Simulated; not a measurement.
# Ba4Au4Sb4, r2SCAN: a self-consistent calculation at fixed positions

Program: an electronic-structure code (development build), plane waves with its own PAW datasets. The cell is strained, with displaced atoms. It was generated, and needn't be a real material.

## Input

Lengths are in Å, energies in eV and positions fractional. Keys for the starting density, mixing and convergence are left out.

```yaml
crystal:
  lattice:
    - [7.044419, 4.08838, 0.007604]
    - [-2.331853, 4.06017, 0.019409]
    - [-0.011575, 0.037268, 9.304928]
  atoms:
    - { symbol: Ba, position: [0.000288, 0.946271, 0.996322] }
    - { symbol: Ba, position: [0.469477, 0.485398, 0.974249] }
    - { symbol: Ba, position: [0.008283, 0.971653, 0.481461] }
    - { symbol: Ba, position: [0.508053, 0.476872, 0.510783] }
    - { symbol: Au, position: [0.170861, 0.519337, 0.216849] }
    - { symbol: Au, position: [0.676658, 0.992292, 0.259767] }
    - { symbol: Au, position: [0.352363, 0.013057, 0.771725] }
    - { symbol: Au, position: [0.836896, 0.524445, 0.761056] }
    - { symbol: Sb, position: [0.208547, 0.489722, 0.746597] }
    - { symbol: Sb, position: [0.652425, 0.991758, 0.752706] }
    - { symbol: Sb, position: [0.353846, 0.018783, 0.243461] }
    - { symbol: Sb, position: [0.829409, 0.465192, 0.247673] }
kpoints:
  mp_grid: { grid: [3, 4, 2], shift: [0.5, 0.0, 0.0] }
magnetization:
  spin_polarized: false
scf:
  occupations: { method: gaussian, width: 0.0732 }
  lower_state_search: "off"
hamiltonian:
  pseudopotentials: { kind: paw }
  xc: r2scan
basis:
  ecutwfc: 500
```

## Result

- Free energy: -102518.8476 eV per cell, -8543.2373 eV per atom (its zero depends on the PAW datasets)
- Energy extrapolated to zero smearing: -102518.8446 eV per cell
- Valence electrons: 176
- k-points at the start of the run: 14
- Spin: not polarised

Electrons near each atom are the smooth valence density's integral over a sphere (radii in Å: Ba 1.40, Au 1.40, Sb 1.40). The spheres may overlap, only waves up to 11 Å⁻¹ are summed, and the values aren't ionic charges.

| Atom | Electrons |
|---|---|
| Ba 1 | 7.37 |
| Ba 2 | 7.46 |
| Ba 3 | 7.34 |
| Ba 4 | 7.38 |
| Au 5 | 17.92 |
| Au 6 | 18.01 |
| Au 7 | 18.18 |
| Au 8 | 17.87 |
| Sb 9 | 13.36 |
| Sb 10 | 13.38 |
| Sb 11 | 13.25 |
| Sb 12 | 13.29 |

Long-wave Fourier components of the smooth valence density, as the integral over the cell of the density times exp(-iG·r), in electrons:

| h k l | d, Å | Re | Im |
|---|---|---|---|
| 0 0 1 | 9.305 | 7.06 | 1.37 |
| 1 0 0 | 8.145 | -6.89 | -1.23 |
| 1 0 1 | 6.134 | 3.87 | -12.5 |
| 1 0 -1 | 6.123 | -1.53 | 0.43 |
| 0 1 0 | 4.682 | -0.01 | 1.27 |
| 0 0 2 | 4.652 | -82.9 | 3.33 |
| 0 1 1 | 4.196 | -4.39 | -0.94 |
| 0 1 -1 | 4.169 | -0.42 | 3.72 |
| 2 0 0 | 4.072 | -28.9 | 8.01 |
| 1 1 0 | 4.067 | -31.9 | 9.29 |
| 1 -1 0 | 4.051 | -27.9 | -1.66 |
| 1 0 2 | 4.043 | -0.12 | -6.90 |
| 1 0 -2 | 4.037 | 12.1 | 1.69 |
| 1 1 1 | 3.738 | 6.06 | -4.20 |

This state isn't known to be the ground state.
